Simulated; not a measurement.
# Yb2P2O8, PBE: a self-consistent calculation at fixed positions

Program: an electronic-structure code (development build), plane waves with its own PAW datasets. The cell matches entry 9001660 of the Crystallography Open Database, at 1.031 times its volume per atom.

## Input

Lengths are in Å, energies in eV and positions fractional. Keys for the starting density, mixing and convergence are left out.

```yaml
crystal:
  lattice:
    - [-3.439475, 3.439475, 3.012452]
    - [3.439475, -3.439475, 3.012452]
    - [3.439475, 3.439475, -3.012452]
  atoms:
    - { symbol: Yb, position: [0.875, 0.125, 0.75] }
    - { symbol: Yb, position: [0.125, 0.875, 0.25] }
    - { symbol: P, position: [0.625, 0.375, 0.25] }
    - { symbol: P, position: [0.375, 0.625, 0.75] }
    - { symbol: O, position: [0.289, 0.215, 0.074] }
    - { symbol: O, position: [0.215, 0.641, 0.926] }
    - { symbol: O, position: [0.641, 0.215, 0.426] }
    - { symbol: O, position: [0.215, 0.289, 0.574] }
    - { symbol: O, position: [0.711, 0.785, 0.926] }
    - { symbol: O, position: [0.785, 0.711, 0.426] }
    - { symbol: O, position: [0.359, 0.785, 0.574] }
    - { symbol: O, position: [0.785, 0.359, 0.074] }
kpoints:
  mp_grid: { grid: [4, 4, 4], shift: [0.0, 0.0, 0.0] }
magnetization:
  spin_polarized: false
scf:
  occupations: { method: fermi_dirac }
  lower_state_search: "off"
hamiltonian:
  pseudopotentials: { kind: paw }
  xc: pbe
basis:
  ecutwfc: 420
```

## Result

- Free energy: -33653.6205 eV per cell, -2804.4684 eV per atom (its zero depends on the PAW datasets)
- Energy extrapolated to zero smearing: -33653.3146 eV per cell
- Valence electrons: 106
- k-points at the start of the run: 13
- Spin: not polarised

Electrons near each atom are the smooth valence density's integral over a sphere (radii in Å: Yb 1.40, P 1.39, O 0.95). The spheres may overlap, only waves up to 11 Å⁻¹ are summed, and the values aren't ionic charges.

| Atom | Electrons |
|---|---|
| Yb 1 | 22.01 |
| Yb 2 | 22.01 |
| P 3 | 9.63 |
| P 4 | 9.63 |
| O 5 | 5.91 |
| O 6 | 5.91 |
| O 7 | 5.91 |
| O 8 | 5.91 |
| O 9 | 5.91 |
| O 10 | 5.91 |
| O 11 | 5.91 |
| O 12 | 5.91 |

Long-wave Fourier components of the smooth valence density, as its integral over the cell times exp(-iG·r), in electrons:

| h k l | d, Å | Re | Im |
|---|---|---|---|
| 0 1 0 | 4.532 | 19.0 | 0.00 |
| 0 1 -1 | 4.532 | -19.0 | 0.00 |
| 1 0 0 | 4.532 | 19.0 | 0.00 |
| 1 0 -1 | 4.532 | 19.0 | 0.00 |
| 1 -1 1 | 3.439 | -46.8 | 0.00 |
| 1 -1 -1 | 3.439 | 46.8 | 0.00 |
| 0 1 1 | 2.740 | 10.5 | 0.00 |
| 0 1 -2 | 2.740 | -10.5 | 0.00 |
| 1 0 1 | 2.740 | -10.5 | 0.00 |
| 1 0 -2 | 2.740 | -10.5 | 0.00 |
| 1 -2 0 | 2.740 | -10.5 | 0.00 |
| 1 -2 1 | 2.740 | -10.5 | 0.00 |
| 2 -1 0 | 2.740 | -10.5 | 0.00 |
| 2 -1 -1 | 2.740 | 10.5 | 0.00 |

This state isn't known to be the ground state.
